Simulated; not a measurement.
# IrO3Sr, PBE +U: a self-consistent calculation at fixed positions

Program: an electronic-structure code (development build), plane waves with its own PAW datasets. The cell is a known structure type with other elements put in, at an estimated volume. It was generated, and needn't be a real material.

## Input

Lengths are in Å, energies in eV and positions fractional. Keys for the starting density, mixing and convergence are left out.

```yaml
crystal:
  lattice:
    - [3.97416956, 0.0, 0.0]
    - [0.0, 3.97416956, 0.0]
    - [0.0, 0.0, 3.97416956]
  atoms:
    - { symbol: Ir, position: [0.0, 0.0, 0.0], spin: 5.0 }
    - { symbol: O, position: [0.5, 0.0, 0.0] }
    - { symbol: O, position: [0.0, 0.5, 0.0] }
    - { symbol: O, position: [0.0, 0.0, 0.5] }
    - { symbol: Sr, position: [0.5, 0.5, 0.5] }
kpoints:
  mp_grid: { grid: [5, 5, 5], shift: [0.0, 0.0, 0.0] }
magnetization:
  spin_polarized: true
scf:
  occupations: { method: fermi_dirac }
hamiltonian:
  pseudopotentials: { kind: paw }
  xc: pbe
  hubbard:
    projectors: all-electron-ortho-atomic
    sites: [{ species: Ir, l: d, u_eff: 2.8 }]
basis:
  ecutwfc: 420
```

## Result

- Free energy: -17179.7143 eV per cell, -3435.9429 eV per atom (its zero depends on the PAW datasets)
- Energy extrapolated to zero smearing: -17179.6548 eV per cell
- Valence electrons: 45
- k-points at the start of the run: 10
- Spin: collinear
- Total spin moment of the cell: about 0.8 μB

Electrons near each atom are the smooth valence density's integral over a sphere (radii in Å: Ir 1.40, O 0.95, Sr 1.40). The spheres may overlap, only waves up to 11 Å⁻¹ are summed, and the values aren't ionic charges. The spin moments are the program's own, from other spheres that don't overlap.

| Atom | Electrons | Spin moment, μB |
|---|---|---|
| Ir 1 | 16.54 | 0.31 |
| O 2 | 5.74 | 0.09 |
| O 3 | 5.74 | 0.09 |
| O 4 | 5.74 | 0.09 |
| Sr 5 | 8.02 | 0.01 |

Eigenvalues of the Hubbard occupation matrices (spin up; spin down):

- Ir 1 5d: 0.40 0.40 0.97 0.97 0.97; 0.40 0.40 0.85 0.85 0.85

Long-wave Fourier components of the smooth valence density, as the integral over the cell of the density times exp(-iG·r), in electrons:

| h k l | d, Å | Re | Im |
|---|---|---|---|
| 0 0 1 | 3.974 | 11.1 | 0.00 |
| 0 1 0 | 3.974 | 11.1 | 0.00 |
| 1 0 0 | 3.974 | 11.1 | 0.00 |
| 0 1 1 | 2.810 | 9.09 | 0.00 |
| 0 1 -1 | 2.810 | 9.09 | 0.00 |
| 1 0 1 | 2.810 | 9.09 | 0.00 |
| 1 0 -1 | 2.810 | 9.09 | 0.00 |
| 1 1 0 | 2.810 | 9.09 | 0.00 |
| 1 -1 0 | 2.810 | 9.09 | 0.00 |
| 1 1 1 | 2.295 | -6.67 | 0.00 |
| 1 1 -1 | 2.295 | -6.67 | 0.00 |
| 1 -1 1 | 2.295 | -6.67 | 0.00 |
| 1 -1 -1 | 2.295 | -6.67 | 0.00 |
| 0 0 2 | 1.987 | 16.8 | 0.00 |

This state isn't known to be the ground state.
